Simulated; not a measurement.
# As3Sc3I3, Hartree-Fock: a self-consistent calculation at fixed positions

Program: an electronic-structure code (development build), plane waves with its own PAW datasets. The cell is a known structure type with other elements put in, at an estimated volume. It was generated, and needn't be a real material.

## Input

Lengths are in Å, energies in eV and positions fractional. Keys for the starting density, mixing and convergence are left out.

```yaml
crystal:
  lattice:
    - [5.232962, 9.063751, 0.0]
    - [-5.232962, 9.063751, 0.0]
    - [0.0, 0.0, 4.073493]
  atoms:
    - { symbol: As, position: [0.814, 0.365, 0.5] }
    - { symbol: As, position: [0.365, 0.821, 0.5] }
    - { symbol: As, position: [0.821, 0.814, 0.5] }
    - { symbol: Sc, position: [0.184, 0.184, 0.5] }
    - { symbol: Sc, position: [0.184, 0.632, 0.5] }
    - { symbol: Sc, position: [0.632, 0.184, 0.5] }
    - { symbol: I, position: [0.517, 0.981, 0.0] }
    - { symbol: I, position: [0.981, 0.502, 0.0] }
    - { symbol: I, position: [0.502, 0.517, 0.0] }
kpoints:
  mp_grid: { grid: [1, 1, 3], shift: [0, 0, 0] }
magnetization:
  spin_polarized: false
scf:
  occupations: { method: fermi_dirac }
hamiltonian:
  pseudopotentials: { kind: paw }
  xc: hf
basis:
  ecutwfc: 420
```

## Result

The hybrid ran on the mesh above. Its free energy and density were then corrected to a 2×2×5 mesh, by adding the change that a PBE run showed between the two meshes.

- Free energy: -43137.4654 eV per cell, -4793.0517 eV per atom (its zero depends on the PAW datasets)
- Valence electrons: 129
- k-points at the start of the run: 2
- Spin: not polarised

Electrons near each atom are the smooth valence density's integral over a sphere (radii in Å: As 1.40, Sc 1.40, I 1.40). The spheres may overlap, only waves up to 11 Å⁻¹ are summed, and the values aren't ionic charges.

| Atom | Electrons |
|---|---|
| As 1 | 13.54 |
| As 2 | 13.54 |
| As 3 | 13.54 |
| Sc 4 | 8.71 |
| Sc 5 | 8.71 |
| Sc 6 | 8.71 |
| I 7 | 15.00 |
| I 8 | 15.00 |
| I 9 | 15.00 |

Long-wave Fourier components of the smooth valence density, as its integral over the cell times exp(-iG·r), in electrons:

| h k l | d, Å | Re | Im |
|---|---|---|---|
| 0 1 0 | 9.064 | -12.2 | 8.42 |
| 1 0 0 | 9.064 | -12.2 | 8.42 |
| 1 1 0 | 9.064 | -12.2 | -8.42 |
| 1 -1 0 | 5.233 | -32.7 | 1.51 |
| 2 1 0 | 5.233 | -32.7 | -1.51 |
| 1 2 0 | 5.233 | -32.7 | 1.51 |
| 0 2 0 | 4.532 | 10.2 | 11.4 |
| 2 0 0 | 4.532 | 10.2 | 11.4 |
| 2 2 0 | 4.532 | 10.2 | -11.4 |
| 0 0 1 | 4.074 | -20.7 | 0.00 |
| 0 1 1 | 3.716 | -14.9 | -2.07 |
| 0 1 -1 | 3.716 | -14.9 | -2.07 |
| 1 0 1 | 3.716 | -14.9 | -2.07 |
| 1 0 -1 | 3.716 | -14.9 | -2.07 |

This state isn't known to be the ground state.
